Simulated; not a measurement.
# S6Be2Cl2As4, r2SCAN: a self-consistent calculation at fixed positions

Program: an electronic-structure code (development build), plane waves with its own PAW datasets. The cell is a known structure type with other elements put in, at an estimated volume, with no exact symmetry. It was generated, and needn't be a real material.

## Input

Lengths are in Å, energies in eV and positions fractional. Keys for the starting density, mixing and convergence are left out.

```yaml
crystal:
  lattice:
    - [7.32949902, 0.02604889, -0.04948516]
    - [0.01341523, 3.75397772, 0.03858121]
    - [-2.39784223, 0.09344009, 10.09425003]
  atoms:
    - { symbol: S, position: [0.045076, 0.272657, 0.155766] }
    - { symbol: S, position: [0.967498, 0.764424, 0.871417] }
    - { symbol: Be, position: [0.047973, 0.276914, 0.414255] }
    - { symbol: Be, position: [0.918394, 0.763796, 0.603621] }
    - { symbol: S, position: [0.695719, 0.285649, 0.579313] }
    - { symbol: S, position: [0.334908, 0.768042, 0.416105] }
    - { symbol: S, position: [0.196426, 0.276372, 0.668611] }
    - { symbol: S, position: [0.789881, 0.720899, 0.331725] }
    - { symbol: Cl, position: [0.576872, 0.254591, 0.897917] }
    - { symbol: Cl, position: [0.402459, 0.732532, 0.095355] }
    - { symbol: As, position: [0.539005, 0.219217, 0.345595] }
    - { symbol: As, position: [0.456447, 0.796852, 0.656248] }
    - { symbol: As, position: [0.19995, 0.251755, 0.926244] }
    - { symbol: As, position: [0.81036, 0.748476, 0.082995] }
kpoints:
  mp_grid: { grid: [3, 5, 2], shift: [0.5, 0.5, 0.0] }
magnetization:
  spin_polarized: false
scf:
  occupations: { method: fermi_dirac, width: 0.0491 }
  lower_state_search: "off"
hamiltonian:
  pseudopotentials: { kind: paw }
  xc: r2scan
basis:
  ecutwfc: 500
```

## Result

- Free energy: -27246.3391 eV per cell, -1946.1671 eV per atom (its zero depends on the PAW datasets)
- Energy extrapolated to zero smearing: -27246.3117 eV per cell
- Valence electrons: 114
- k-points at the start of the run: 16
- Spin: not polarised

Electrons near each atom are the smooth valence density's integral over a sphere (radii in Å: S 1.32, Be 1.31, Cl 1.28, As 1.40). The spheres may overlap, only waves up to 11 Å⁻¹ are summed, and the values aren't ionic charges.

| Atom | Electrons |
|---|---|
| S 1 | 5.17 |
| S 2 | 5.21 |
| Be 3 | 1.15 |
| Be 4 | 1.25 |
| S 5 | 5.25 |
| S 6 | 5.25 |
| S 7 | 5.17 |
| S 8 | 5.23 |
| Cl 9 | 6.18 |
| Cl 10 | 6.19 |
| As 11 | 13.73 |
| As 12 | 13.64 |
| As 13 | 13.63 |
| As 14 | 13.61 |

Long-wave Fourier components of the smooth valence density, as its integral over the cell times exp(-iG·r), in electrons:

| h k l | d, Å | Re | Im |
|---|---|---|---|
| 0 0 1 | 10.076 | 8.88 | -0.96 |
| 1 0 0 | 7.119 | -16.4 | -0.91 |
| 1 0 -1 | 6.601 | 5.03 | -1.23 |
| 1 0 1 | 5.255 | 34.0 | -2.26 |
| 0 0 2 | 5.038 | 7.02 | -0.20 |
| 1 0 -2 | 4.669 | -0.10 | 1.38 |
| 0 1 0 | 3.753 | 2.70 | -0.16 |
| 1 0 2 | 3.717 | 12.4 | -2.62 |
| 2 0 -1 | 3.639 | -17.9 | 0.20 |
| 2 0 0 | 3.560 | 3.21 | 2.18 |
| 0 1 1 | 3.541 | -1.95 | 1.80 |
| 0 1 -1 | 3.494 | -3.48 | -0.82 |
| 1 0 -3 | 3.362 | -30.6 | -3.30 |
| 0 0 3 | 3.359 | 21.3 | 0.72 |

This state isn't known to be the ground state.
